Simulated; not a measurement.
# Ag6Be12, r2SCAN: a self-consistent calculation at fixed positions

Program: an electronic-structure code (development build), plane waves with its own PAW datasets. The cell is a slab in vacuum. It was generated, and needn't be a real material.

## Input

Lengths are in Å, energies in eV and positions fractional. Keys for the starting density, mixing and convergence are left out.

```yaml
crystal:
  lattice:
    - [4.497307, 0.0, 0.0]
    - [2.279178, -3.837315, 0.0]
    - [0.0, 0.0, 26.64338293]
  atoms:
    - { symbol: Ag, position: [0.193386, 0.166882, 0.37141144] }
    - { symbol: Ag, position: [0.4975, 0.503282, 0.50660967] }
    - { symbol: Ag, position: [0.804888, 0.792421, 0.64494996] }
    - { symbol: Ag, position: [0.499046, 0.479817, 0.40727542] }
    - { symbol: Ag, position: [0.820505, 0.822758, 0.54250797] }
    - { symbol: Ag, position: [0.138408, 0.116501, 0.68097144] }
    - { symbol: Be, position: [0.68178, 0.692321, 0.32197616] }
    - { symbol: Be, position: [0.975901, 0.008184, 0.4596715] }
    - { symbol: Be, position: [0.29996, 0.32877, 0.59238671] }
    - { symbol: Be, position: [0.843116, 0.837101, 0.39065269] }
    - { symbol: Be, position: [0.156086, 0.138823, 0.52465165] }
    - { symbol: Be, position: [0.471108, 0.453843, 0.65809628] }
    - { symbol: Be, position: [0.179799, 0.681275, 0.31902856] }
    - { symbol: Be, position: [0.484093, 0.00412, 0.4550882] }
    - { symbol: Be, position: [0.848839, 0.301087, 0.58977786] }
    - { symbol: Be, position: [0.707895, 0.171989, 0.32112708] }
    - { symbol: Be, position: [0.018865, 0.476461, 0.45674765] }
    - { symbol: Be, position: [0.323681, 0.811103, 0.59203387] }
kpoints:
  mp_grid: { grid: [5, 5, 1], shift: [0.0, 0.0, 0.0] }
magnetization:
  spin_polarized: false
scf:
  occupations: { method: fermi_dirac }
  lower_state_search: "off"
hamiltonian:
  pseudopotentials: { kind: paw }
  xc: r2scan
efield:
  axis: 3
  dipole_correction: true
basis:
  ecutwfc: 500
```

## Result

- Free energy: -46738.2718 eV per cell, -2596.5707 eV per atom (its zero depends on the PAW datasets)
- Energy extrapolated to zero smearing: -46738.1849 eV per cell
- Valence electrons: 138
- k-points at the start of the run: 13
- Spin: not polarised

Electrons near each atom are the smooth valence density's integral over a sphere (radii in Å: Ag 1.40, Be 1.31). The spheres may overlap, only waves up to 11 Å⁻¹ are summed, and the values aren't ionic charges.

| Atom | Electrons |
|---|---|
| Ag 1 | 18.37 |
| Ag 2 | 18.44 |
| Ag 3 | 18.28 |
| Ag 4 | 18.43 |
| Ag 5 | 18.41 |
| Ag 6 | 18.09 |
| Be 7 | 1.89 |
| Be 8 | 2.26 |
| Be 9 | 2.21 |
| Be 10 | 2.19 |
| Be 11 | 2.30 |
| Be 12 | 1.84 |
| Be 13 | 1.85 |
| Be 14 | 2.25 |
| Be 15 | 2.22 |
| Be 16 | 1.90 |
| Be 17 | 2.22 |
| Be 18 | 2.20 |

Long-wave Fourier components of the smooth valence density, as its integral over the cell times exp(-iG·r), in electrons:

| h k l | d, Å | Re | Im |
|---|---|---|---|
| 0 0 1 | 26.643 | -103 | 10.8 |
| 0 0 2 | 13.322 | 29.3 | -5.89 |
| 0 0 3 | 8.881 | 23.4 | -9.86 |
| 0 0 4 | 6.661 | -24.9 | 15.3 |
| 0 0 5 | 5.329 | -4.81 | 2.59 |
| 0 0 6 | 4.441 | 26.8 | -32.2 |
| 1 1 0 | 3.894 | -1.42 | -3.93 |
| 1 0 0 | 3.867 | -2.78 | 1.48 |
| 1 1 1 | 3.853 | -5.72 | -15.4 |
| 1 1 -1 | 3.853 | -1.49 | 8.63 |
| 0 1 0 | 3.837 | -0.09 | 2.84 |
| 1 0 1 | 3.827 | -3.00 | 10.8 |
| 1 0 -1 | 3.827 | 21.1 | -22.7 |
| 0 0 7 | 3.806 | -24.4 | 48.7 |

This state isn't known to be the ground state.
